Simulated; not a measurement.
# C2N4, revPBE: a self-consistent calculation at fixed positions

Program: an electronic-structure code (development build), plane waves with its own PAW datasets. The cell is a known structure type with other elements put in, then strained and with its atoms displaced. It was generated, and needn't be a real material.

## Input

Lengths are in Å, energies in eV and positions fractional. Keys for the starting density, mixing and convergence are left out.

```yaml
crystal:
  lattice:
    - [0.000722, 3.220962, 0.000319]
    - [3.162753, -1.609773, -0.000462]
    - [-0.255161, 1.60989, -5.382175]
  atoms:
    - { symbol: C, position: [0.128786, 0.753548, 0.750856] }
    - { symbol: C, position: [0.869632, 0.257436, 0.260481] }
    - { symbol: "N", position: [0.512934, 0.295881, 0.984584] }
    - { symbol: "N", position: [0.183843, 0.202292, 0.524472] }
    - { symbol: "N", position: [0.496194, 0.692475, 0.017025] }
    - { symbol: "N", position: [0.801996, 0.791726, 0.485339] }
kpoints:
  mp_grid: { grid: [6, 6, 4], shift: [0.5, 0.5, 0.0] }
magnetization:
  spin_polarized: true
scf:
  occupations: { method: methfessel_paxton, width: 0.1948 }
hamiltonian:
  pseudopotentials: { kind: paw }
  xc: revpbe
basis:
  ecutwfc: 420
```

## Result

- Free energy: -2024.1344 eV per cell, -337.3557 eV per atom (its zero depends on the PAW datasets)
- Energy extrapolated to zero smearing: -2024.1335 eV per cell
- Valence electrons: 28
- k-points at the start of the run: 72
- Spin: collinear, with every site's spin moment under 0.01 μB

Electrons near each atom are the smooth valence density's integral over a sphere (radii in Å: C 1.06, N 1.02). The spheres may overlap, only waves up to 11 Å⁻¹ are summed, and the values aren't ionic charges.

| Atom | Electrons |
|---|---|
| C 1 | 3.04 |
| C 2 | 3.03 |
| N 3 | 4.77 |
| N 4 | 4.72 |
| N 5 | 4.77 |
| N 6 | 4.72 |

Long-wave Fourier components of the smooth valence density, as its integral over the cell times exp(-iG·r), in electrons:

| h k l | d, Å | Re | Im |
|---|---|---|---|
| 0 0 1 | 5.382 | -0.17 | 0.23 |
| 0 1 0 | 3.160 | -0.32 | -0.04 |
| 1 0 0 | 2.788 | -1.32 | 0.27 |
| 1 -1 1 | 2.787 | -1.26 | -0.11 |
| 0 1 -1 | 2.783 | -0.91 | -0.21 |
| 1 0 1 | 2.759 | -4.63 | 0.11 |
| 1 -1 0 | 2.758 | 4.64 | -0.04 |
| 0 0 2 | 2.691 | 7.65 | -0.15 |
| 0 1 1 | 2.670 | -5.45 | 0.21 |
| 1 0 -1 | 2.265 | -8.89 | -0.13 |
| 1 -1 2 | 2.264 | 8.63 | -0.39 |
| 1 0 2 | 2.218 | -5.90 | 0.30 |
| 1 -1 -1 | 2.218 | -5.48 | -0.42 |
| 0 1 -2 | 2.098 | -0.13 | 0.06 |

This state isn't known to be the ground state.
